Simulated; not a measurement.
# Si6Tl4Li6, r2SCAN: a self-consistent calculation at fixed positions

Program: an electronic-structure code (development build), plane waves with its own PAW datasets. The cell is a known structure type with other elements put in, at an estimated volume. It was generated, and needn't be a real material.

## Input

Lengths are in Å, energies in eV and positions fractional. Keys for the starting density, mixing and convergence are left out.

```yaml
crystal:
  lattice:
    - [6.432882, 0.0, 0.0]
    - [0.0, 6.432882, 0.0]
    - [0.0, 0.0, 6.548685]
  atoms:
    - { symbol: Si, position: [0.25, 0.25, 0.25] }
    - { symbol: Si, position: [0.25, 0.25, 0.75] }
    - { symbol: Si, position: [0.75, 0.75, 0.75] }
    - { symbol: Si, position: [0.75, 0.75, 0.25] }
    - { symbol: Tl, position: [0.0, 0.0, 0.0] }
    - { symbol: Tl, position: [0.5, 0.0, 0.5] }
    - { symbol: Tl, position: [0.5, 0.5, 0.0] }
    - { symbol: Tl, position: [0.0, 0.5, 0.5] }
    - { symbol: Li, position: [0.0, 0.0, 0.5] }
    - { symbol: Li, position: [0.5, 0.0, 0.0] }
    - { symbol: Li, position: [0.5, 0.5, 0.5] }
    - { symbol: Li, position: [0.0, 0.5, 0.0] }
    - { symbol: Si, position: [0.25, 0.75, 0.25] }
    - { symbol: Si, position: [0.75, 0.25, 0.75] }
    - { symbol: Li, position: [0.75, 0.25, 0.25] }
    - { symbol: Li, position: [0.25, 0.75, 0.75] }
kpoints:
  mp_grid: { grid: [3, 3, 3], shift: [0.5, 0.5, 0.0] }
magnetization:
  spin_polarized: false
scf:
  occupations: { method: fermi_dirac }
  lower_state_search: "off"
hamiltonian:
  pseudopotentials: { kind: paw }
  xc: r2scan
basis:
  ecutwfc: 500
```

## Result

- Free energy: -50893.9906 eV per cell, -3180.8744 eV per atom (its zero depends on the PAW datasets)
- Energy extrapolated to zero smearing: -50893.9115 eV per cell
- Valence electrons: 94
- k-points at the start of the run: 6
- Spin: not polarised

Electrons near each atom are the smooth valence density's integral over a sphere (radii in Å: Si 1.40, Tl 1.40, Li 1.40). The spheres may overlap, only waves up to 11 Å⁻¹ are summed, and the values aren't ionic charges.

| Atom | Electrons |
|---|---|
| Si 1 | 3.14 |
| Si 2 | 3.14 |
| Si 3 | 3.14 |
| Si 4 | 3.14 |
| Tl 5 | 11.50 |
| Tl 6 | 11.50 |
| Tl 7 | 11.50 |
| Tl 8 | 11.50 |
| Li 9 | 2.73 |
| Li 10 | 2.73 |
| Li 11 | 2.73 |
| Li 12 | 2.73 |
| Si 13 | 3.15 |
| Si 14 | 3.15 |
| Li 15 | 2.71 |
| Li 16 | 2.71 |

Long-wave Fourier components of the smooth valence density, as its integral over the cell times exp(-iG·r), in electrons:

| h k l | d, Å | Re | Im |
|---|---|---|---|
| 0 1 1 | 4.589 | 0.18 | 0.00 |
| 0 1 -1 | 4.589 | -0.18 | 0.00 |
| 1 0 1 | 4.589 | -0.18 | 0.00 |
| 1 0 -1 | 4.589 | 0.18 | 0.00 |
| 1 1 0 | 4.549 | -0.12 | 0.00 |
| 1 -1 0 | 4.549 | 0.12 | 0.00 |
| 1 1 1 | 3.736 | 25.7 | 0.00 |
| 1 1 -1 | 3.736 | 25.7 | 0.00 |
| 1 -1 1 | 3.736 | 25.7 | 0.00 |
| 1 -1 -1 | 3.736 | 25.7 | 0.00 |
| 0 0 2 | 3.274 | 26.1 | 0.00 |
| 0 2 0 | 3.216 | 25.9 | 0.00 |
| 2 0 0 | 3.216 | 25.9 | 0.00 |
| 1 1 2 | 2.657 | -2.00 | 0.00 |

This state isn't known to be the ground state.
